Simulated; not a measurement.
# Hf2Zn4, a composed functional: a self-consistent calculation at fixed positions

Program: an electronic-structure code (development build), plane waves with its own PAW datasets. The cell is strained, with displaced atoms. It was generated, and needn't be a real material.

## Input

Lengths are in Å, energies in eV and positions fractional. Keys for the starting density, mixing and convergence are left out.

```yaml
crystal:
  lattice:
    - [-0.001759, 3.631378, 3.645834]
    - [3.654562, 0.000171, 3.643904]
    - [3.651341, 3.626228, 0.003392]
  atoms:
    - { symbol: Hf, position: [0.999921, 0.984318, 0.999502] }
    - { symbol: Hf, position: [0.237749, 0.256376, 0.241938] }
    - { symbol: Zn, position: [0.615074, 0.625, 0.636013] }
    - { symbol: Zn, position: [0.120737, 0.627753, 0.629305] }
    - { symbol: Zn, position: [0.637982, 0.609603, 0.128795] }
    - { symbol: Zn, position: [0.626274, 0.132453, 0.627879] }
kpoints:
  mp_grid: { grid: [4, 4, 4], shift: [0.5, 0.5, 0.5] }
magnetization:
  spin_polarized: false
scf:
  occupations: { method: fermi_dirac }
  lower_state_search: "off"
hamiltonian:
  pseudopotentials: { kind: paw }
  xc:
    exchange: { pbe: { weight: 1.0, kappa: 1.264, mu: 0.2307 } }
    correlation: pbesol
basis:
  ecutwfc: 420
```

## Result

- Free energy: -44857.6777 eV per cell, -7476.2796 eV per atom (its zero depends on the PAW datasets)
- Energy extrapolated to zero smearing: -44857.5721 eV per cell
- Valence electrons: 100
- k-points at the start of the run: 32
- Spin: not polarised

Electrons near each atom are the smooth valence density's integral over a sphere (radii in Å: Hf 1.40, Zn 1.40). The spheres may overlap, only waves up to 11 Å⁻¹ are summed, and the values aren't ionic charges.

| Atom | Electrons |
|---|---|
| Hf 1 | 23.97 |
| Hf 2 | 23.98 |
| Zn 3 | 11.62 |
| Zn 4 | 11.62 |
| Zn 5 | 11.62 |
| Zn 6 | 11.61 |

Long-wave Fourier components of the smooth valence density, as its integral over the cell times exp(-iG·r), in electrons:

| h k l | d, Å | Re | Im |
|---|---|---|---|
| 1 0 0 | 4.209 | 8.86 | -6.43 |
| 1 1 1 | 4.206 | 4.28 | 9.56 |
| 0 1 0 | 4.206 | 5.04 | -5.67 |
| 0 0 1 | 4.201 | 8.54 | -6.12 |
| 0 1 1 | 3.654 | -1.25 | 1.76 |
| 1 1 0 | 3.643 | 1.07 | 1.21 |
| 1 0 1 | 3.629 | 0.84 | -2.47 |
| 1 2 1 | 2.580 | 30.7 | 5.23 |
| 1 0 -1 | 2.579 | 30.9 | 1.49 |
| 1 -1 0 | 2.576 | 30.6 | -1.23 |
| 1 1 2 | 2.573 | 30.7 | 3.57 |
| 2 1 1 | 2.573 | 30.6 | 2.31 |
| 0 1 -1 | 2.569 | 30.7 | -0.04 |
| 1 -1 -1 | 2.202 | 22.9 | 21.0 |

This state isn't known to be the ground state.
